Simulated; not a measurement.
# Sb2SrAl2, PBE: a self-consistent calculation at fixed positions

Program: an electronic-structure code (development build), plane waves with its own PAW datasets. The cell is a known structure type with other elements put in, then strained and with its atoms displaced. It was generated, and needn't be a real material.

## Input

Lengths are in Å, energies in eV and positions fractional. Keys for the starting density, mixing and convergence are left out.

```yaml
crystal:
  lattice:
    - [-0.012396, 4.335181, -0.010614]
    - [4.413879, -0.012396, 0.028821]
    - [2.164586, 2.174707, -5.42445]
  atoms:
    - { symbol: Sb, position: [0.400836, 0.378275, 0.221986] }
    - { symbol: Sb, position: [0.665903, 0.66197, 0.789719] }
    - { symbol: Sr, position: [0.026718, 0.933896, 0.001152] }
    - { symbol: Al, position: [0.738075, 0.28292, 0.489729] }
    - { symbol: Al, position: [0.201288, 0.759443, 0.506265] }
kpoints:
  mp_grid: { grid: [5, 5, 4], shift: [0.0, 0.5, 0.5] }
magnetization:
  spin_polarized: false
scf:
  occupations: { method: gaussian, width: 0.044 }
  lower_state_search: "off"
hamiltonian:
  pseudopotentials: { kind: paw }
  xc: pbe
basis:
  ecutwfc: 420
```

## Result

- Free energy: -17584.4992 eV per cell, -3516.8998 eV per atom (its zero depends on the PAW datasets)
- Energy extrapolated to zero smearing: -17584.4985 eV per cell
- Valence electrons: 46
- k-points at the start of the run: 50
- Spin: not polarised

Electrons near each atom are the smooth valence density's integral over a sphere (radii in Å: Sb 1.40, Sr 1.40, Al 1.40). The spheres may overlap, only waves up to 11 Å⁻¹ are summed, and the values aren't ionic charges.

| Atom | Electrons |
|---|---|
| Sb 1 | 13.62 |
| Sb 2 | 13.71 |
| Sr 3 | 8.26 |
| Al 4 | 2.25 |
| Al 5 | 2.40 |

Long-wave Fourier components of the smooth valence density, as its integral over the cell times exp(-iG·r), in electrons:

| h k l | d, Å | Re | Im |
|---|---|---|---|
| 0 0 1 | 5.433 | 9.09 | -0.28 |
| 0 1 0 | 4.108 | -8.13 | 4.41 |
| 0 1 1 | 4.071 | -13.5 | 5.69 |
| 1 0 1 | 4.033 | -12.4 | 3.48 |
| 1 0 0 | 4.020 | -7.90 | 2.07 |
| 1 -1 0 | 3.102 | 21.1 | -4.62 |
| 1 1 1 | 3.084 | 19.3 | -5.13 |
| 0 1 -1 | 2.818 | 14.5 | 0.77 |
| 1 0 2 | 2.786 | 9.03 | -2.21 |
| 0 1 2 | 2.782 | 7.96 | 0.78 |
| 1 0 -1 | 2.773 | 13.4 | -2.36 |
| 0 0 2 | 2.717 | -10.3 | 1.07 |
| 1 -1 1 | 2.708 | 6.33 | -2.30 |
| 1 1 0 | 2.689 | 2.04 | 1.84 |

This state isn't known to be the ground state.
